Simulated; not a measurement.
# Na2Sb2Ir6, PBE with spin-orbit coupling: a self-consistent calculation at fixed positions

Program: an electronic-structure code (development build), plane waves with its own PAW datasets. The cell is a known structure type with other elements put in, at an estimated volume. It was generated, and needn't be a real material.

## Input

Lengths are in Å, energies in eV and positions fractional. Keys for the starting density, mixing and convergence are left out.

```yaml
crystal:
  lattice:
    - [2.887891, 5.001974, 0.0]
    - [-2.887891, 5.001974, 0.0]
    - [0.0, -3.334646, 5.786319]
  atoms:
    - { symbol: Na, position: [0.6391, 0.6391, 0.9173] }
    - { symbol: Na, position: [0.3609, 0.3609, 0.0827] }
    - { symbol: Sb, position: [0.83904, 0.83904, 0.51712] }
    - { symbol: Sb, position: [0.16096, 0.16096, 0.48288] }
    - { symbol: Ir, position: [0.8099, 0.0413, 0.2914] }
    - { symbol: Ir, position: [0.4402, 0.8099, 0.2914] }
    - { symbol: Ir, position: [0.0413, 0.4402, 0.2914] }
    - { symbol: Ir, position: [0.1901, 0.9587, 0.7086] }
    - { symbol: Ir, position: [0.5598, 0.1901, 0.7086] }
    - { symbol: Ir, position: [0.9587, 0.5598, 0.7086] }
kpoints:
  mp_grid: { grid: [4, 4, 3], shift: [0.0, 0.0, 0.5] }
magnetization:
  noncollinear: true
  spin_orbit: true
scf:
  occupations: { method: fermi_dirac }
hamiltonian:
  pseudopotentials: { kind: paw_fr }
  xc: pbe
basis:
  ecutwfc: 420
```

## Result

- Free energy: -87716.7836 eV per cell, -8771.6784 eV per atom (its zero depends on the PAW datasets)
- Energy extrapolated to zero smearing: -87716.6740 eV per cell
- Valence electrons: 150
- k-points at the start of the run: 26
- Spin: spinor wavefunctions, with every site's spin moment under 0.01 μB

Electrons near each atom are the smooth valence density's integral over a sphere (radii in Å: Na 1.40, Sb 1.40, Ir 1.40). The spheres may overlap, only waves up to 11 Å⁻¹ are summed, and the values aren't ionic charges.

| Atom | Electrons |
|---|---|
| Na 1 | 8.87 |
| Na 2 | 8.87 |
| Sb 3 | 16.16 |
| Sb 4 | 16.16 |
| Ir 5 | 16.63 |
| Ir 6 | 16.63 |
| Ir 7 | 16.63 |
| Ir 8 | 16.63 |
| Ir 9 | 16.63 |
| Ir 10 | 16.63 |

Long-wave Fourier components of the smooth valence density, as its integral over the cell times exp(-iG·r), in electrons:

| h k l | d, Å | Re | Im |
|---|---|---|---|
| 0 0 1 | 5.786 | -33.8 | 0.00 |
| 1 1 -1 | 4.806 | 13.7 | 0.00 |
| 0 1 0 | 4.806 | 13.7 | 0.00 |
| 1 0 0 | 4.806 | 13.7 | 0.00 |
| 1 1 0 | 4.334 | -23.0 | 0.00 |
| 0 1 -1 | 4.334 | -23.0 | 0.00 |
| 1 0 -1 | 4.334 | -23.0 | 0.00 |
| 0 1 1 | 3.278 | -20.5 | 0.00 |
| 1 0 1 | 3.278 | -20.5 | 0.00 |
| 1 1 -2 | 3.278 | -20.5 | 0.00 |
| 0 0 2 | 2.893 | -26.4 | 0.00 |
| 1 2 -1 | 2.888 | 3.94 | 0.00 |
| 2 1 -1 | 2.888 | 3.95 | 0.00 |
| 1 -1 0 | 2.888 | 3.94 | 0.00 |

This state isn't known to be the ground state.
